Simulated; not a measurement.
# V2I2Cl6N2, r2SCAN: a self-consistent calculation at fixed positions

Program: an electronic-structure code (development build), plane waves with its own PAW datasets. The cell is disordered. It was generated, and needn't be a real material.

## Input

Lengths are in Å, energies in eV and positions fractional. Keys for the starting density, mixing and convergence are left out.

```yaml
crystal:
  lattice:
    - [6.690014, -0.753762, 0.019711]
    - [-0.56727, 5.755423, 2.747913]
    - [1.229239, -0.511617, 8.611453]
  atoms:
    - { symbol: V, position: [0.395456, 0.917517, 0.642827] }
    - { symbol: V, position: [0.777634, 0.067831, 0.221727] }
    - { symbol: I, position: [0.382581, 0.303477, 0.06543] }
    - { symbol: I, position: [0.912826, 0.975888, 0.609118] }
    - { symbol: Cl, position: [0.738175, 0.51493, 0.340928] }
    - { symbol: Cl, position: [0.83486, 0.416759, 0.662883] }
    - { symbol: Cl, position: [0.503946, 0.825481, 0.022569] }
    - { symbol: Cl, position: [0.405616, 0.399648, 0.685527] }
    - { symbol: Cl, position: [0.856403, 0.636942, 0.98548] }
    - { symbol: Cl, position: [0.285101, 0.409431, 0.385785] }
    - { symbol: "N", position: [0.0615, 0.381614, 0.882272] }
    - { symbol: "N", position: [0.31163, 0.845282, 0.330833] }
kpoints:
  mp_grid: { grid: [3, 3, 3], shift: [0.0, 0.0, 0.5] }
magnetization:
  spin_polarized: false
scf:
  occupations: { method: methfessel_paxton, width: 0.1211 }
  lower_state_search: "off"
hamiltonian:
  pseudopotentials: { kind: paw }
  xc: r2scan
basis:
  ecutwfc: 500
```

## Result

- Free energy: -28142.0040 eV per cell, -2345.1670 eV per atom (its zero depends on the PAW datasets)
- Energy extrapolated to zero smearing: -28142.0028 eV per cell
- Valence electrons: 112
- k-points at the start of the run: 14
- Spin: not polarised

Electrons near each atom are the smooth valence density's integral over a sphere (radii in Å: V 1.40, I 1.40, Cl 1.28, N 1.02). The spheres may overlap, only waves up to 11 Å⁻¹ are summed, and the values aren't ionic charges.

| Atom | Electrons |
|---|---|
| V 1 | 11.19 |
| V 2 | 11.17 |
| I 3 | 14.79 |
| I 4 | 14.88 |
| Cl 5 | 6.05 |
| Cl 6 | 5.97 |
| Cl 7 | 6.06 |
| Cl 8 | 6.02 |
| Cl 9 | 6.00 |
| Cl 10 | 5.99 |
| N 11 | 4.09 |
| N 12 | 4.09 |

Long-wave Fourier components of the smooth valence density, as its integral over the cell times exp(-iG·r), in electrons:

| h k l | d, Å | Re | Im |
|---|---|---|---|
| 0 0 1 | 7.902 | -3.29 | 1.65 |
| 1 0 0 | 6.425 | -8.71 | 2.91 |
| 0 1 1 | 5.915 | -18.8 | -4.96 |
| 0 1 0 | 5.769 | 6.58 | -9.03 |
| 1 0 1 | 5.687 | -6.17 | 4.81 |
| 1 -1 0 | 4.989 | 9.57 | 5.51 |
| 1 -1 -1 | 4.563 | 0.23 | -1.22 |
| 1 0 -1 | 4.492 | -13.1 | -10.4 |
| 1 1 1 | 4.167 | -8.21 | 5.25 |
| 0 1 2 | 4.112 | -11.7 | -20.9 |
| 0 1 -1 | 3.967 | -6.48 | -9.90 |
| 0 0 2 | 3.951 | 0.58 | -25.2 |
| 1 -1 1 | 3.942 | 6.37 | -4.14 |
| 1 1 0 | 3.825 | -2.26 | 8.55 |

This state isn't known to be the ground state.
